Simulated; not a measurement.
# Fe2K2S4, r2SCAN: a self-consistent calculation at fixed positions

Program: an electronic-structure code (development build), plane waves with its own PAW datasets. The cell matches entry 1008695 of the Crystallography Open Database, at 0.988 times its volume per atom.

## Input

Lengths are in Å, energies in eV and positions fractional. Keys for the starting density, mixing and convergence are left out.

```yaml
crystal:
  lattice:
    - [3.52636604, 5.64109021, 0.0]
    - [3.52636604, -5.64109021, 0.0]
    - [2.11967363, 0.0, -4.94556654]
  atoms:
    - { symbol: Fe, position: [0.002, 0.998, 0.75] }
    - { symbol: Fe, position: [0.998, 0.002, 0.25] }
    - { symbol: K, position: [0.359, 0.641, 0.75] }
    - { symbol: K, position: [0.641, 0.359, 0.25] }
    - { symbol: S, position: [0.295, 0.077, 0.877] }
    - { symbol: S, position: [0.923, 0.705, 0.623] }
    - { symbol: S, position: [0.705, 0.923, 0.123] }
    - { symbol: S, position: [0.077, 0.295, 0.377] }
kpoints:
  mp_grid: { grid: [3, 3, 4], shift: [0.0, 0.0, 0.5] }
magnetization:
  spin_polarized: true
scf:
  occupations: { method: fermi_dirac }
hamiltonian:
  pseudopotentials: { kind: paw }
  xc: r2scan
basis:
  ecutwfc: 500
```

## Result

- Free energy: -15687.8343 eV per cell, -1960.9793 eV per atom (its zero depends on the PAW datasets)
- Energy extrapolated to zero smearing: -15687.8335 eV per cell
- Valence electrons: 74
- k-points at the start of the run: 18 (the crystal's symmetry wasn't imposed)
- Spin: collinear
- Total spin moment of the cell: about 0.0 μB

Electrons near each atom are the smooth valence density's integral over a sphere (radii in Å: Fe 1.40, K 1.40, S 1.32). The spheres may overlap, only waves up to 11 Å⁻¹ are summed, and the values aren't ionic charges. The spin moments are the program's own, from other spheres that don't overlap.

| Atom | Electrons | Spin moment, μB |
|---|---|---|
| Fe 1 | 16.12 | -3.04 |
| Fe 2 | 16.12 | 3.04 |
| K 3 | 7.82 | 0.00 |
| K 4 | 7.82 | 0.00 |
| S 5 | 5.50 | -0.04 |
| S 6 | 5.50 | -0.04 |
| S 7 | 5.50 | 0.04 |
| S 8 | 5.50 | 0.04 |

Long-wave Fourier components of the smooth valence density, as its integral over the cell times exp(-iG·r), in electrons:

| h k l | d, Å | Re | Im |
|---|---|---|---|
| 1 -1 0 | 5.641 | 29.4 | 0.00 |
| 0 1 0 | 5.621 | 25.1 | 0.00 |
| 1 0 0 | 5.621 | 25.1 | 0.00 |
| 0 1 1 | 4.566 | -6.42 | 0.00 |
| 1 0 1 | 4.566 | 6.42 | 0.00 |
| 1 -1 1 | 3.719 | -1.13 | 0.00 |
| 1 -1 -1 | 3.719 | 1.13 | 0.00 |
| 1 -2 0 | 3.253 | 30.8 | 0.00 |
| 2 -1 0 | 3.253 | 30.8 | 0.00 |
| 1 1 0 | 3.241 | 26.1 | 0.00 |
| 0 1 -1 | 3.209 | 15.6 | 0.00 |
| 1 0 -1 | 3.209 | -15.6 | 0.00 |
| 1 -2 -1 | 3.004 | -2.03 | 0.00 |
| 2 -1 1 | 3.004 | 2.03 | 0.00 |

This state isn't known to be the ground state.
